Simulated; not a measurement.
# Hg7Y7, r2SCAN: a self-consistent calculation at fixed positions

Program: an electronic-structure code (development build), plane waves with its own PAW datasets. The cell is a slab in vacuum. It was generated, and needn't be a real material.

## Input

Lengths are in Å, energies in eV and positions fractional. Keys for the starting density, mixing and convergence are left out.

```yaml
crystal:
  lattice:
    - [3.776539, 0.0, 0.0]
    - [-0.027099, 3.778859, 0.0]
    - [0.0, 0.0, 35.041358]
  atoms:
    - { symbol: Hg, position: [0.014692, 0.019627, 0.080934] }
    - { symbol: Hg, position: [0.946712, 0.001541, 0.188962] }
    - { symbol: Hg, position: [0.971275, 0.017643, 0.295532] }
    - { symbol: Hg, position: [0.997908, 0.981822, 0.405442] }
    - { symbol: Hg, position: [0.001937, 0.939594, 0.518542] }
    - { symbol: Hg, position: [0.996777, 0.964447, 0.617877] }
    - { symbol: Hg, position: [0.994937, 0.996688, 0.726529] }
    - { symbol: "Y", position: [0.513948, 0.499333, 0.025376] }
    - { symbol: "Y", position: [0.44709, 0.478685, 0.132579] }
    - { symbol: "Y", position: [0.495368, 0.482789, 0.242038] }
    - { symbol: "Y", position: [0.496166, 0.46807, 0.349999] }
    - { symbol: "Y", position: [0.466764, 0.515548, 0.450791] }
    - { symbol: "Y", position: [0.504223, 0.481437, 0.564102] }
    - { symbol: "Y", position: [0.525014, 0.475847, 0.670153] }
kpoints:
  mp_grid: { grid: [5, 5, 1], shift: [0.0, 0.0, 0.0] }
magnetization:
  spin_polarized: false
scf:
  occupations: { method: gaussian, width: 0.2225 }
  lower_state_search: "off"
hamiltonian:
  pseudopotentials: { kind: paw }
  xc: r2scan
basis:
  ecutwfc: 500
```

## Result

- Free energy: -123818.1009 eV per cell, -8844.1501 eV per atom (its zero depends on the PAW datasets)
- Energy extrapolated to zero smearing: -123817.9123 eV per cell
- Valence electrons: 217
- k-points at the start of the run: 13
- Spin: not polarised

Electrons near each atom are the smooth valence density's integral over a sphere (radii in Å: Hg 1.40, Y 1.40). The spheres may overlap, only waves up to 11 Å⁻¹ are summed, and the values aren't ionic charges.

| Atom | Electrons |
|---|---|
| Hg 1 | 18.68 |
| Hg 2 | 18.66 |
| Hg 3 | 18.67 |
| Hg 4 | 18.73 |
| Hg 5 | 18.67 |
| Hg 6 | 18.69 |
| Hg 7 | 18.53 |
| Y 8 | 8.67 |
| Y 9 | 8.73 |
| Y 10 | 8.73 |
| Y 11 | 8.73 |
| Y 12 | 8.75 |
| Y 13 | 8.77 |
| Y 14 | 8.72 |

Long-wave Fourier components of the smooth valence density, as its integral over the cell times exp(-iG·r), in electrons:

| h k l | d, Å | Re | Im |
|---|---|---|---|
| 0 0 1 | 35.041 | -48.1 | -42.0 |
| 0 0 2 | 17.521 | -5.42 | -46.8 |
| 0 0 3 | 11.681 | 13.3 | -16.4 |
| 0 0 4 | 8.760 | -1.05 | -3.00 |
| 0 0 5 | 7.008 | -7.83 | -2.78 |
| 0 0 6 | 5.840 | -15.8 | -17.4 |
| 0 0 7 | 5.006 | 5.96 | -7.68 |
| 0 0 8 | 4.380 | -4.70 | -7.07 |
| 0 0 9 | 3.893 | -30.7 | 45.0 |
| 0 1 0 | 3.779 | 56.5 | 3.11 |
| 1 0 0 | 3.776 | 57.3 | 4.86 |
| 0 1 1 | 3.757 | -22.1 | -15.8 |
| 0 1 -1 | 3.757 | -10.4 | -3.74 |
| 1 0 1 | 3.755 | -14.9 | -5.55 |

This state isn't known to be the ground state.
